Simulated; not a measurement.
# P2Li2Be2, PBE: a self-consistent calculation at fixed positions

Program: an electronic-structure code (development build), plane waves with its own PAW datasets. The cell is a known structure type with other elements put in, then strained and with its atoms displaced. It was generated, and needn't be a real material.

## Input

Lengths are in Å, energies in eV and positions fractional. Keys for the starting density, mixing and convergence are left out.

```yaml
crystal:
  lattice:
    - [3.67101, -0.023997, -0.092368]
    - [-0.023997, 3.602579, -0.023169]
    - [-0.153223, -0.038434, 5.90587]
  atoms:
    - { symbol: P, position: [0.001001, 0.487152, 0.77982] }
    - { symbol: P, position: [0.486345, 0.007672, 0.221636] }
    - { symbol: Li, position: [0.015044, 0.505038, 0.359265] }
    - { symbol: Li, position: [0.503349, 0.985717, 0.635505] }
    - { symbol: Be, position: [0.011727, 0.972405, 0.996255] }
    - { symbol: Be, position: [0.492897, 0.491949, 0.000227] }
kpoints:
  mp_grid: { grid: [5, 5, 3], shift: [0.0, 0.0, 0.5] }
magnetization:
  spin_polarized: false
scf:
  occupations: { method: fermi_dirac }
  lower_state_search: "off"
hamiltonian:
  pseudopotentials: { kind: paw }
  xc: pbe
basis:
  ecutwfc: 420
```

## Result

- Free energy: -2109.6775 eV per cell, -351.6129 eV per atom (its zero depends on the PAW datasets)
- Energy extrapolated to zero smearing: -2109.6773 eV per cell
- Valence electrons: 20
- k-points at the start of the run: 38
- Spin: not polarised

Electrons near each atom are the smooth valence density's integral over a sphere (radii in Å: P 1.39, Li 1.40, Be 1.31). The spheres may overlap, only waves up to 11 Å⁻¹ are summed, and the values aren't ionic charges.

| Atom | Electrons |
|---|---|
| P 1 | 4.78 |
| P 2 | 4.77 |
| Li 3 | 2.79 |
| Li 4 | 2.80 |
| Be 5 | 2.23 |
| Be 6 | 2.20 |

Long-wave Fourier components of the smooth valence density, as the integral over the cell of the density times exp(-iG·r), in electrons:

| h k l | d, Å | Re | Im |
|---|---|---|---|
| 0 0 1 | 5.900 | 1.06 | -0.04 |
| 1 0 0 | 3.667 | 0.00 | -0.51 |
| 0 1 0 | 3.602 | -0.01 | 0.02 |
| 1 0 -1 | 3.189 | 0.42 | -1.34 |
| 0 1 -1 | 3.093 | -0.05 | 0.91 |
| 0 1 1 | 3.056 | -0.10 | -1.06 |
| 1 0 1 | 3.045 | -0.26 | 0.90 |
| 0 0 2 | 2.950 | -2.82 | 0.04 |
| 1 -1 0 | 2.587 | -5.19 | 0.12 |
| 1 1 0 | 2.552 | -5.08 | 0.04 |
| 1 -1 -1 | 2.393 | 2.56 | -0.31 |
| 1 1 -1 | 2.382 | 2.03 | -0.05 |
| 1 0 -2 | 2.358 | -0.26 | -3.82 |
| 1 -1 1 | 2.347 | 1.97 | -0.22 |

This state isn't known to be the ground state.
